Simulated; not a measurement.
# Co2C2O6, PBE +U: a self-consistent calculation at fixed positions

Program: an electronic-structure code (development build), plane waves with its own PAW datasets. The cell matches entry 9000101 of the Crystallography Open Database, at 1.024 times its volume per atom.

## Input

Lengths are in Å, energies in eV and positions fractional. Keys for the starting density, mixing and convergence are left out.

```yaml
crystal:
  lattice:
    - [2.347289, 1.35521031, 5.02504582]
    - [-2.347289, 1.35521031, 5.02504582]
    - [0.0, -2.71042062, 5.02504582]
  atoms:
    - { symbol: Co, position: [0.0, 0.0, 0.0], spin: 3.0 }
    - { symbol: Co, position: [0.5, 0.5, 0.5], spin: -3.0 }
    - { symbol: C, position: [0.25, 0.25, 0.25], spin: 0.0 }
    - { symbol: C, position: [0.75, 0.75, 0.75], spin: 0.0 }
    - { symbol: O, position: [0.5261, 0.9739, 0.25], spin: 0.0 }
    - { symbol: O, position: [0.25, 0.5261, 0.9739], spin: 0.0 }
    - { symbol: O, position: [0.9739, 0.25, 0.5261], spin: 0.0 }
    - { symbol: O, position: [0.4739, 0.0261, 0.75], spin: 0.0 }
    - { symbol: O, position: [0.75, 0.4739, 0.0261], spin: 0.0 }
    - { symbol: O, position: [0.0261, 0.75, 0.4739], spin: 0.0 }
kpoints:
  mp_grid: { grid: [5, 5, 5], shift: [0.5, 0.5, 0.5] }
magnetization:
  spin_polarized: true
scf:
  occupations: { method: fermi_dirac }
hamiltonian:
  pseudopotentials: { kind: paw }
  xc: pbe
  hubbard:
    projectors: atomic
    sites:
      - { species: Co, l: d, u_eff: 4.34 }
      - { species: O, l: p, u_eff: 4.84 }
basis:
  ecutwfc: 420
```

## Result

- Free energy: -14147.0289 eV per cell, -1414.7029 eV per atom (its zero depends on the PAW datasets)
- Energy extrapolated to zero smearing: -14147.0289 eV per cell
- Valence electrons: 78
- k-points at the start of the run: 23
- Spin: collinear
- Total spin moment of the cell: about 0.0 μB

Electrons near each atom are the smooth valence density's integral over a sphere (radii in Å: Co 1.39, C 1.06, O 0.95). The spheres may overlap, only waves up to 11 Å⁻¹ are summed, and the values aren't ionic charges. The spin moments are the program's own, from other spheres that don't overlap.

| Atom | Electrons | Spin moment, μB |
|---|---|---|
| Co 1 | 16.23 | 2.67 |
| Co 2 | 16.23 | -2.67 |
| C 3 | 5.77 | 0.00 |
| C 4 | 5.77 | 0.00 |
| O 5 | 6.01 | 0.00 |
| O 6 | 6.01 | 0.00 |
| O 7 | 6.01 | 0.00 |
| O 8 | 6.01 | 0.00 |
| O 9 | 6.01 | 0.00 |
| O 10 | 6.01 | 0.00 |

Long-wave Fourier components of the smooth valence density, as its integral over the cell times exp(-iG·r), in electrons:

| h k l | d, Å | Re | Im |
|---|---|---|---|
| 0 1 1 | 3.578 | 15.5 | 0.00 |
| 1 0 1 | 3.578 | 15.5 | 0.00 |
| 1 1 0 | 3.578 | 15.5 | 0.00 |
| 1 1 2 | 2.764 | 33.0 | 0.00 |
| 1 2 1 | 2.764 | 33.0 | 0.00 |
| 2 1 1 | 2.764 | 33.0 | 0.00 |
| 2 2 2 | 2.513 | -4.26 | 0.00 |
| 1 -1 0 | 2.347 | 14.8 | 0.00 |
| 0 1 -1 | 2.347 | 14.8 | 0.00 |
| 1 0 -1 | 2.347 | 14.8 | 0.00 |
| 0 1 2 | 2.127 | -15.2 | 0.00 |
| 1 0 2 | 2.127 | 15.2 | 0.00 |
| 0 2 1 | 2.127 | 15.2 | 0.00 |
| 2 0 1 | 2.127 | -15.2 | 0.00 |

This state isn't known to be the ground state.
